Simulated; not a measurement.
# BiKS2, PBE: a self-consistent calculation at fixed positions

Program: an electronic-structure code (development build), plane waves with its own PAW datasets. The cell is strained, with displaced atoms. It was generated, and needn't be a real material.

## Input

Lengths are in Å, energies in eV and positions fractional. Keys for the starting density, mixing and convergence are left out.

```yaml
crystal:
  lattice:
    - [2.107098, 3.668425, -0.005573]
    - [-2.09111, 3.659194, -0.006058]
    - [-0.004464, -2.454516, 7.524984]
  atoms:
    - { symbol: Bi, position: [0.058382, 0.94177, 0.021264] }
    - { symbol: K, position: [0.558149, 0.443997, 0.496311] }
    - { symbol: S, position: [0.742806, 0.678361, 0.21483] }
    - { symbol: S, position: [0.22615, 0.260732, 0.817509] }
kpoints:
  mp_grid: { grid: [5, 5, 3], shift: [0.5, 0.5, 0.5] }
magnetization:
  spin_polarized: false
scf:
  occupations: { method: fermi_dirac }
  lower_state_search: "off"
hamiltonian:
  pseudopotentials: { kind: paw }
  xc: pbe
basis:
  ecutwfc: 420
```

## Result

- Free energy: -15741.5025 eV per cell, -3935.3756 eV per atom (its zero depends on the PAW datasets)
- Energy extrapolated to zero smearing: -15741.5024 eV per cell
- Valence electrons: 36
- k-points at the start of the run: 38
- Spin: not polarised

Electrons near each atom are the smooth valence density's integral over a sphere (radii in Å: Bi 1.40, K 1.40, S 1.32). The spheres may overlap, only waves up to 11 Å⁻¹ are summed, and the values aren't ionic charges.

| Atom | Electrons |
|---|---|
| Bi 1 | 12.62 |
| K 2 | 7.84 |
| S 3 | 5.29 |
| S 4 | 5.25 |

Long-wave Fourier components of the smooth valence density, as the integral over the cell of the density times exp(-iG·r), in electrons:

| h k l | d, Å | Re | Im |
|---|---|---|---|
| 0 0 1 | 7.521 | 8.55 | -2.27 |
| 0 0 2 | 3.760 | 9.43 | -1.05 |
| 1 1 -1 | 3.618 | 2.58 | 1.17 |
| 1 0 0 | 3.602 | 3.54 | -1.09 |
| 0 1 0 | 3.588 | 1.40 | 0.93 |
| 1 1 0 | 3.481 | 8.43 | -1.95 |
| 1 0 -1 | 3.474 | 7.95 | -5.46 |
| 0 1 -1 | 3.462 | 6.89 | 4.21 |
| 1 1 -2 | 3.077 | 17.4 | 4.25 |
| 1 0 1 | 3.062 | 17.2 | -5.55 |
| 0 1 1 | 3.054 | 17.2 | 4.09 |
| 1 1 1 | 2.840 | 0.19 | -1.48 |
| 1 0 -2 | 2.840 | 0.08 | 0.28 |
| 0 1 -2 | 2.834 | -0.25 | 2.24 |

This state isn't known to be the ground state.
